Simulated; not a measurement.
# Al4Hg2S8, PBE: a self-consistent calculation at fixed positions

Program: an electronic-structure code (development build), plane waves with its own PAW datasets. The cell is a slab in vacuum. It was generated, and needn't be a real material.

## Input

Lengths are in Å, energies in eV and positions fractional. Keys for the starting density, mixing and convergence are left out.

```yaml
crystal:
  lattice:
    - [5.433338, 0.0, 0.0]
    - [0.030763, 5.514592, 0.0]
    - [0.0, 0.0, 17.617803]
  atoms:
    - { symbol: Al, position: [0.585693, 0.597368, 0.037311] }
    - { symbol: Al, position: [0.106002, 0.074125, 0.332593] }
    - { symbol: Hg, position: [0.091065, 0.056408, 0.038691] }
    - { symbol: Hg, position: [0.595969, 0.576548, 0.32041] }
    - { symbol: Al, position: [0.091785, 0.573728, 0.181178] }
    - { symbol: Al, position: [0.582501, 0.082925, 0.472679] }
    - { symbol: S, position: [0.840054, 0.858055, 0.253702] }
    - { symbol: S, position: [0.346257, 0.360209, 0.533679] }
    - { symbol: S, position: [0.828014, 0.303331, 0.111625] }
    - { symbol: S, position: [0.285711, 0.848262, 0.403156] }
    - { symbol: S, position: [0.310913, 0.282345, 0.245377] }
    - { symbol: S, position: [0.800501, 0.795522, 0.52993] }
    - { symbol: S, position: [0.310602, 0.806002, 0.118595] }
    - { symbol: S, position: [0.838401, 0.317197, 0.40438] }
kpoints:
  mp_grid: { grid: [4, 3, 1], shift: [0.0, 0.5, 0.0] }
magnetization:
  spin_polarized: false
scf:
  occupations: { method: fermi_dirac }
  lower_state_search: "off"
hamiltonian:
  pseudopotentials: { kind: paw }
  xc: pbe
basis:
  ecutwfc: 420
```

## Result

- Free energy: -36995.6619 eV per cell, -2642.5473 eV per atom (its zero depends on the PAW datasets)
- Energy extrapolated to zero smearing: -36995.4976 eV per cell
- Valence electrons: 100
- k-points at the start of the run: 7
- Spin: not polarised

Electrons near each atom are the smooth valence density's integral over a sphere (radii in Å: Al 1.40, Hg 1.40, S 1.32). The spheres may overlap, only waves up to 11 Å⁻¹ are summed, and the values aren't ionic charges.

| Atom | Electrons |
|---|---|
| Al 1 | 1.81 |
| Al 2 | 2.75 |
| Hg 3 | 18.66 |
| Hg 4 | 18.67 |
| Al 5 | 2.46 |
| Al 6 | 2.46 |
| S 7 | 5.43 |
| S 8 | 5.02 |
| S 9 | 5.38 |
| S 10 | 5.48 |
| S 11 | 5.43 |
| S 12 | 5.04 |
| S 13 | 5.62 |
| S 14 | 5.43 |

Long-wave Fourier components of the smooth valence density, as its integral over the cell times exp(-iG·r), in electrons:

| h k l | d, Å | Re | Im |
|---|---|---|---|
| 0 0 1 | 17.618 | -2.05 | -52.4 |
| 0 0 2 | 8.809 | 10.6 | 0.75 |
| 0 0 3 | 5.873 | 18.5 | -11.2 |
| 0 1 0 | 5.515 | 2.19 | 1.62 |
| 1 0 0 | 5.433 | 1.58 | -0.37 |
| 0 1 1 | 5.263 | 23.1 | -0.56 |
| 0 1 -1 | 5.263 | 13.9 | -14.2 |
| 1 0 1 | 5.192 | 23.8 | -7.81 |
| 1 0 -1 | 5.192 | 15.8 | -18.3 |
| 0 1 2 | 4.674 | 12.9 | -22.2 |
| 0 1 -2 | 4.674 | 26.2 | 5.23 |
| 1 0 2 | 4.624 | 4.94 | -25.0 |
| 1 0 -2 | 4.624 | 26.8 | 4.75 |
| 0 0 4 | 4.404 | 6.41 | -30.6 |

This state isn't known to be the ground state.
